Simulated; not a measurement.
# KTmTe2, PBE: a self-consistent calculation at fixed positions

Program: an electronic-structure code (development build), plane waves with its own PAW datasets. The cell is a known structure type with other elements put in, then strained and with its atoms displaced. It was generated, and needn't be a real material.

## Input

Lengths are in Å, energies in eV and positions fractional. Keys for the starting density, mixing and convergence are left out.

```yaml
crystal:
  lattice:
    - [2.157525, 3.674352, 0.023059]
    - [-2.102706, 3.642703, 0.072315]
    - [-0.108632, -2.338002, 7.807628]
  atoms:
    - { symbol: K, position: [0.489451, 0.522938, 0.484393] }
    - { symbol: Tm, position: [0.994483, 0.984587, 0.996497], spin: 2.0 }
    - { symbol: Te, position: [0.264329, 0.26917, 0.796282] }
    - { symbol: Te, position: [0.750243, 0.718138, 0.211125] }
kpoints:
  mp_grid: { grid: [5, 5, 3], shift: [0.5, 0.0, 0.5] }
magnetization:
  spin_polarized: true
scf:
  occupations: { method: fermi_dirac }
hamiltonian:
  pseudopotentials: { kind: paw }
  xc: pbe
basis:
  ecutwfc: 420
```

## Result

- Free energy: -28413.8853 eV per cell, -7103.4713 eV per atom (its zero depends on the PAW datasets)
- Energy extrapolated to zero smearing: -28413.7787 eV per cell
- Valence electrons: 64
- k-points at the start of the run: 38
- Spin: collinear
- Total spin moment of the cell: about 1.7 μB

Electrons near each atom are the smooth valence density's integral over a sphere (radii in Å: K 1.40, Tm 1.40, Te 1.40). The spheres may overlap, only waves up to 11 Å⁻¹ are summed, and the values aren't ionic charges. The spin moments are the program's own, from other spheres that don't overlap.

| Atom | Electrons | Spin moment, μB |
|---|---|---|
| K 1 | 7.89 | 0.00 |
| Tm 2 | 20.92 | 1.56 |
| Te 3 | 14.28 | 0.04 |
| Te 4 | 14.28 | 0.04 |

Long-wave Fourier components of the smooth valence density, as its integral over the cell times exp(-iG·r), in electrons:

| h k l | d, Å | Re | Im |
|---|---|---|---|
| 0 0 1 | 7.836 | 21.1 | -0.50 |
| 0 0 2 | 3.918 | 4.04 | 2.91 |
| 1 0 0 | 3.656 | 10.5 | 0.26 |
| 0 1 0 | 3.631 | 7.89 | 2.39 |
| 1 1 -1 | 3.599 | 9.99 | 2.88 |
| 1 0 -1 | 3.541 | 1.85 | 0.51 |
| 1 1 0 | 3.518 | 1.61 | 1.92 |
| 0 1 -1 | 3.459 | 1.35 | -1.43 |
| 0 1 1 | 3.152 | 39.2 | 1.96 |
| 1 0 1 | 3.124 | 39.8 | 0.47 |
| 1 1 -2 | 3.069 | 39.0 | 0.75 |
| 1 1 1 | 2.924 | 1.98 | 2.53 |
| 1 0 -2 | 2.920 | 1.90 | 0.49 |
| 0 1 -2 | 2.841 | 4.11 | 1.84 |

This state isn't known to be the ground state. An open f shell has many self-consistent states, and a run often ends in a higher one.
